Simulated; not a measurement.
# Ag2SSe3SnFe, PBE: a self-consistent calculation at fixed positions

Program: an electronic-structure code (development build), plane waves with its own PAW datasets. The cell is a crystal's, with a point defect. It was generated, and needn't be a real material.

## Input

Lengths are in Å, energies in eV and positions fractional. Keys for the starting density, mixing and convergence are left out.

```yaml
crystal:
  lattice:
    - [5.867318, 0.030185, -0.028112]
    - [0.030185, 5.821006, 0.002964]
    - [-0.028112, 0.002964, 5.826159]
  atoms:
    - { symbol: Ag, position: [0.008322, 0.530667, 0.502559] }
    - { symbol: Ag, position: [0.502521, 0.977342, 0.497546] }
    - { symbol: S, position: [0.267721, 0.257162, 0.255359] }
    - { symbol: Se, position: [0.247481, 0.724952, 0.745276] }
    - { symbol: Se, position: [0.74842, 0.752781, 0.258019] }
    - { symbol: Se, position: [0.735431, 0.239914, 0.737241] }
    - { symbol: Sn, position: [0.993419, 0.00845, 0.964887] }
    - { symbol: Fe, position: [0.497229, 0.498061, 0.012991] }
kpoints:
  mp_grid: { grid: [3, 3, 3], shift: [0.0, 0.0, 0.5] }
magnetization:
  spin_polarized: false
scf:
  occupations: { method: fermi_dirac }
  lower_state_search: "off"
hamiltonian:
  pseudopotentials: { kind: paw }
  xc: pbe
basis:
  ecutwfc: 420
```

## Result

- Free energy: -42994.1337 eV per cell, -5374.2667 eV per atom (its zero depends on the PAW datasets)
- Energy extrapolated to zero smearing: -42993.9824 eV per cell
- Valence electrons: 122
- k-points at the start of the run: 14
- Spin: not polarised

Electrons near each atom are the smooth valence density's integral over a sphere (radii in Å: Ag 1.40, S 1.32, Se 1.40, Sn 1.40, Fe 1.40). The spheres may overlap, only waves up to 11 Å⁻¹ are summed, and the values aren't ionic charges.

| Atom | Electrons |
|---|---|
| Ag 1 | 18.26 |
| Ag 2 | 18.24 |
| S 3 | 5.22 |
| Se 4 | 15.24 |
| Se 5 | 15.16 |
| Se 6 | 15.15 |
| Sn 7 | 12.27 |
| Fe 8 | 15.30 |

Long-wave Fourier components of the smooth valence density, as its integral over the cell times exp(-iG·r), in electrons:

| h k l | d, Å | Re | Im |
|---|---|---|---|
| 1 0 0 | 5.867 | -4.52 | 8.98 |
| 0 0 1 | 5.826 | -10.3 | 10.7 |
| 0 1 0 | 5.821 | -3.91 | 14.1 |
| 1 0 -1 | 4.154 | -12.1 | -3.80 |
| 1 1 0 | 4.154 | 2.16 | 6.95 |
| 0 1 1 | 4.120 | 5.64 | -4.03 |
| 0 1 -1 | 4.115 | -12.6 | -7.13 |
| 1 0 1 | 4.114 | 5.69 | 2.90 |
| 1 -1 0 | 4.111 | -15.5 | 2.84 |
| 1 1 -1 | 3.392 | 50.2 | -40.3 |
| 1 1 1 | 3.373 | 43.6 | 37.1 |
| 1 -1 -1 | 3.371 | 49.5 | 37.6 |
| 1 -1 1 | 3.347 | 46.6 | -36.3 |
| 2 0 0 | 2.933 | 9.61 | -2.59 |

This state isn't known to be the ground state.
